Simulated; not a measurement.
# F6PdZnO, PBE: a self-consistent calculation at fixed positions

Program: an electronic-structure code (development build), plane waves with its own PAW datasets. The cell is a crystal's, with a point defect. It was generated, and needn't be a real material.

## Input

Lengths are in Å, energies in eV and positions fractional. Keys for the starting density, mixing and convergence are left out.

```yaml
crystal:
  lattice:
    - [2.519764, 4.213709, 0.057739]
    - [-2.610982, 4.266373, 0.079706]
    - [0.010154, -2.753539, 4.86464]
  atoms:
    - { symbol: F, position: [0.249624, 0.600094, 0.753076] }
    - { symbol: F, position: [0.903836, 0.264408, 0.792097] }
    - { symbol: F, position: [0.647503, 0.900632, 0.773817] }
    - { symbol: F, position: [0.732333, 0.406962, 0.199074] }
    - { symbol: F, position: [0.065991, 0.794967, 0.249081] }
    - { symbol: F, position: [0.375213, 0.099022, 0.228379] }
    - { symbol: Pd, position: [0.022917, 0.006701, 0.005989] }
    - { symbol: Zn, position: [0.488554, 0.504602, 0.512792] }
    - { symbol: O, position: [0.950558, 0.664946, 0.446461] }
kpoints:
  mp_grid: { grid: [4, 4, 4], shift: [0.5, 0.5, 0.5] }
magnetization:
  spin_polarized: false
scf:
  occupations: { method: fermi_dirac }
  lower_state_search: "off"
hamiltonian:
  pseudopotentials: { kind: paw }
  xc: pbe
basis:
  ecutwfc: 420
```

## Result

- Free energy: -15697.4680 eV per cell, -1744.1631 eV per atom (its zero depends on the PAW datasets)
- Energy extrapolated to zero smearing: -15697.4012 eV per cell
- Valence electrons: 78
- k-points at the start of the run: 32
- Spin: not polarised

Electrons near each atom are the smooth valence density's integral over a sphere (radii in Å: F 0.96, Pd 1.40, Zn 1.40, O 0.95). The spheres may overlap, only waves up to 11 Å⁻¹ are summed, and the values aren't ionic charges.

| Atom | Electrons |
|---|---|
| F 1 | 6.65 |
| F 2 | 6.75 |
| F 3 | 6.70 |
| F 4 | 6.61 |
| F 5 | 6.67 |
| F 6 | 6.77 |
| Pd 7 | 18.20 |
| Zn 8 | 11.13 |
| O 9 | 5.26 |

Long-wave Fourier components of the smooth valence density, as its integral over the cell times exp(-iG·r), in electrons:

| h k l | d, Å | Re | Im |
|---|---|---|---|
| 0 0 1 | 4.909 | 5.44 | -1.32 |
| 0 1 0 | 4.269 | 2.97 | 3.94 |
| 1 0 0 | 4.181 | 10.9 | 0.46 |
| 1 1 -1 | 4.040 | 9.16 | -9.11 |
| 0 1 -1 | 3.758 | 24.8 | -4.43 |
| 1 0 -1 | 3.729 | 20.4 | 2.31 |
| 1 1 0 | 3.723 | 20.7 | 1.58 |
| 0 1 1 | 2.864 | 20.0 | -8.59 |
| 1 0 1 | 2.823 | 12.6 | -1.56 |
| 1 1 -2 | 2.737 | 16.9 | 3.40 |
| 1 -1 0 | 2.565 | 6.92 | -5.15 |
| 1 2 -1 | 2.497 | 2.57 | 4.05 |
| 1 1 1 | 2.454 | 3.82 | -6.06 |
| 0 0 2 | 2.454 | -6.80 | 0.25 |

This state isn't known to be the ground state.
